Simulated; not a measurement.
# Ag2Cd4Ga2S8, a composed functional: a self-consistent calculation at fixed positions

Program: an electronic-structure code (development build), plane waves with its own PAW datasets. The cell is a known structure type with other elements put in, at an estimated volume, with no exact symmetry. It was generated, and needn't be a real material.

## Input

Lengths are in Å, energies in eV and positions fractional. Keys for the starting density, mixing and convergence are left out.

```yaml
crystal:
  lattice:
    - [8.54934527, 0.13595315, -0.05888563]
    - [0.11590824, 6.75647187, -0.17625804]
    - [-0.04775799, -0.16767299, 6.83323545]
  atoms:
    - { symbol: Ag, position: [0.000381, 0.373862, 0.485649] }
    - { symbol: Ag, position: [0.49561, 0.66855, 0.972366] }
    - { symbol: Cd, position: [0.23582, 0.810534, 0.514704] }
    - { symbol: Cd, position: [0.245497, 0.190939, 0.012075] }
    - { symbol: Cd, position: [0.726414, 0.820308, 0.505994] }
    - { symbol: Cd, position: [0.728699, 0.196923, 0.062764] }
    - { symbol: Ga, position: [0.497858, 0.325144, 0.521826] }
    - { symbol: Ga, position: [0.009451, 0.683935, 0.023415] }
    - { symbol: S, position: [0.255544, 0.168968, 0.398038] }
    - { symbol: S, position: [0.250781, 0.836651, 0.90554] }
    - { symbol: S, position: [0.752258, 0.196675, 0.393882] }
    - { symbol: S, position: [0.7443, 0.84348, 0.892581] }
    - { symbol: S, position: [0.981275, 0.675222, 0.341522] }
    - { symbol: S, position: [0.501549, 0.338803, 0.843823] }
    - { symbol: S, position: [0.514032, 0.64564, 0.385486] }
    - { symbol: S, position: [0.001451, 0.34075, 0.890014] }
kpoints:
  mp_grid: { grid: [2, 3, 3], shift: [0.0, 0.5, 0.5] }
magnetization:
  spin_polarized: false
scf:
  occupations: { method: fermi_dirac, width: 0.0897 }
  lower_state_search: "off"
hamiltonian:
  pseudopotentials: { kind: paw }
  xc: { exchange: { rpw86: 0.52, pbe: 0.48 }, correlation: pbe }
basis:
  ecutwfc: 420
```

## Result

- Free energy: -63225.6393 eV per cell, -3951.6025 eV per atom (its zero depends on the PAW datasets)
- Energy extrapolated to zero smearing: -63225.6391 eV per cell
- Valence electrons: 192
- k-points at the start of the run: 10
- Spin: not polarised

Electrons near each atom are the smooth valence density's integral over a sphere (radii in Å: Ag 1.40, Cd 1.40, Ga 1.40, S 1.32). The spheres may overlap, only waves up to 11 Å⁻¹ are summed, and the values aren't ionic charges.

| Atom | Electrons |
|---|---|
| Ag 1 | 18.11 |
| Ag 2 | 18.16 |
| Cd 3 | 18.61 |
| Cd 4 | 18.74 |
| Cd 5 | 18.76 |
| Cd 6 | 18.80 |
| Ga 7 | 12.06 |
| Ga 8 | 11.97 |
| S 9 | 5.28 |
| S 10 | 5.37 |
| S 11 | 5.43 |
| S 12 | 5.26 |
| S 13 | 5.50 |
| S 14 | 5.46 |
| S 15 | 5.36 |
| S 16 | 5.28 |

Long-wave Fourier components of the smooth valence density, as the integral over the cell of the density times exp(-iG·r), in electrons:

| h k l | d, Å | Re | Im |
|---|---|---|---|
| 1 0 0 | 8.545 | -3.44 | -0.56 |
| 0 0 1 | 6.826 | -1.24 | -4.94 |
| 0 1 0 | 6.747 | -4.97 | 1.54 |
| 1 1 0 | 5.381 | -2.44 | -4.95 |
| 1 0 -1 | 5.366 | -15.8 | 5.37 |
| 1 0 1 | 5.301 | -2.43 | -11.4 |
| 1 -1 0 | 5.214 | -4.51 | 4.47 |
| 0 1 -1 | 4.924 | 10.9 | -12.2 |
| 0 1 1 | 4.683 | -5.36 | -15.0 |
| 1 1 -1 | 4.328 | 4.47 | -1.25 |
| 2 0 0 | 4.273 | -11.5 | -12.7 |
| 1 -1 1 | 4.207 | 6.09 | 7.37 |
| 1 1 1 | 4.131 | 11.1 | -0.53 |
| 1 -1 -1 | 4.082 | 9.08 | -8.16 |

This state isn't known to be the ground state.
